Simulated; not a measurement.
# N6Cl4V2Se4, a composed functional +U: a self-consistent calculation at fixed positions

Program: an electronic-structure code (development build), plane waves with its own PAW datasets. The cell is a known structure type with other elements put in, at an estimated volume. It was generated, and needn't be a real material.

## Input

Lengths are in Å, energies in eV and positions fractional. Keys for the starting density, mixing and convergence are left out.

```yaml
crystal:
  lattice:
    - [5.866603, 0.0, 0.0]
    - [-0.942374, 7.081626, 0.0]
    - [-1.326347, -0.927217, 7.770071]
  atoms:
    - { symbol: "N", position: [0.9345, 0.078, 0.8591] }
    - { symbol: "N", position: [0.0655, 0.922, 0.1409] }
    - { symbol: "N", position: [0.3392, 0.3044, 0.8423] }
    - { symbol: "N", position: [0.6608, 0.6956, 0.1577] }
    - { symbol: Cl, position: [0.3741, 0.8763, 0.8243] }
    - { symbol: Cl, position: [0.6259, 0.1237, 0.1757] }
    - { symbol: V, position: [0.2422, 0.1502, 0.9846] }
    - { symbol: V, position: [0.7578, 0.8498, 0.0154] }
    - { symbol: Se, position: [0.2559, 0.3705, 0.6538] }
    - { symbol: Se, position: [0.7441, 0.6295, 0.3462] }
    - { symbol: "N", position: [0.9853, 0.266, 0.5792] }
    - { symbol: "N", position: [0.0147, 0.734, 0.4208] }
    - { symbol: Cl, position: [0.1966, 0.377, 0.2017] }
    - { symbol: Cl, position: [0.8034, 0.623, 0.7983] }
    - { symbol: Se, position: [0.8169, 0.1262, 0.6713] }
    - { symbol: Se, position: [0.1831, 0.8738, 0.3287] }
kpoints:
  mp_grid: { grid: [3, 3, 3], shift: [0.5, 0.0, 0.0] }
magnetization:
  spin_polarized: false
scf:
  occupations: { method: fermi_dirac }
  lower_state_search: "off"
hamiltonian:
  pseudopotentials: { kind: paw }
  xc: { exchange: r2scan, correlation: pbe }
  hubbard:
    projectors: all-electron-ortho-atomic
    sites: [{ species: V, l: d, u_eff: 6.11 }]
basis:
  ecutwfc: 500
```

## Result

- Free energy: -34376.6910 eV per cell, -2148.5432 eV per atom (its zero depends on the PAW datasets)
- Energy extrapolated to zero smearing: -34376.6909 eV per cell
- Valence electrons: 148
- k-points at the start of the run: 14
- Spin: not polarised

Electrons near each atom are the smooth valence density's integral over a sphere (radii in Å: N 1.02, Cl 1.28, V 1.40, Se 1.40). The spheres may overlap, only waves up to 11 Å⁻¹ are summed, and the values aren't ionic charges.

| Atom | Electrons |
|---|---|
| N 1 | 5.20 |
| N 2 | 5.20 |
| N 3 | 5.21 |
| N 4 | 5.21 |
| Cl 5 | 6.29 |
| Cl 6 | 6.29 |
| V 7 | 12.72 |
| V 8 | 12.72 |
| Se 9 | 16.33 |
| Se 10 | 16.33 |
| N 11 | 5.43 |
| N 12 | 5.43 |
| Cl 13 | 6.29 |
| Cl 14 | 6.29 |
| Se 15 | 16.46 |
| Se 16 | 16.46 |

Eigenvalues of the Hubbard occupation matrices (for one spin):

- V 7 3d: 0.10 0.13 0.25 0.35 0.79
- V 8 3d: 0.10 0.13 0.25 0.35 0.79

Long-wave Fourier components of the smooth valence density, as its integral over the cell times exp(-iG·r), in electrons:

| h k l | d, Å | Re | Im |
|---|---|---|---|
| 0 0 1 | 7.770 | 5.29 | 0.00 |
| 0 1 0 | 7.032 | 18.0 | 0.00 |
| 1 0 0 | 5.718 | 19.5 | 0.00 |
| 0 1 -1 | 5.551 | -15.4 | 0.00 |
| 1 0 -1 | 5.066 | -13.8 | 0.00 |
| 0 1 1 | 4.931 | 53.2 | 0.00 |
| 1 -1 0 | 4.804 | 33.6 | 0.00 |
| 1 0 1 | 4.251 | -7.81 | 0.00 |
| 1 -1 -1 | 4.224 | 47.8 | 0.00 |
| 1 1 0 | 4.142 | -15.0 | 0.00 |
| 1 1 -1 | 4.006 | -6.71 | 0.00 |
| 1 -1 1 | 3.961 | -15.6 | 0.00 |
| 0 0 2 | 3.885 | -17.1 | 0.00 |
| 0 1 -2 | 3.585 | 39.3 | 0.00 |

This state isn't known to be the ground state.
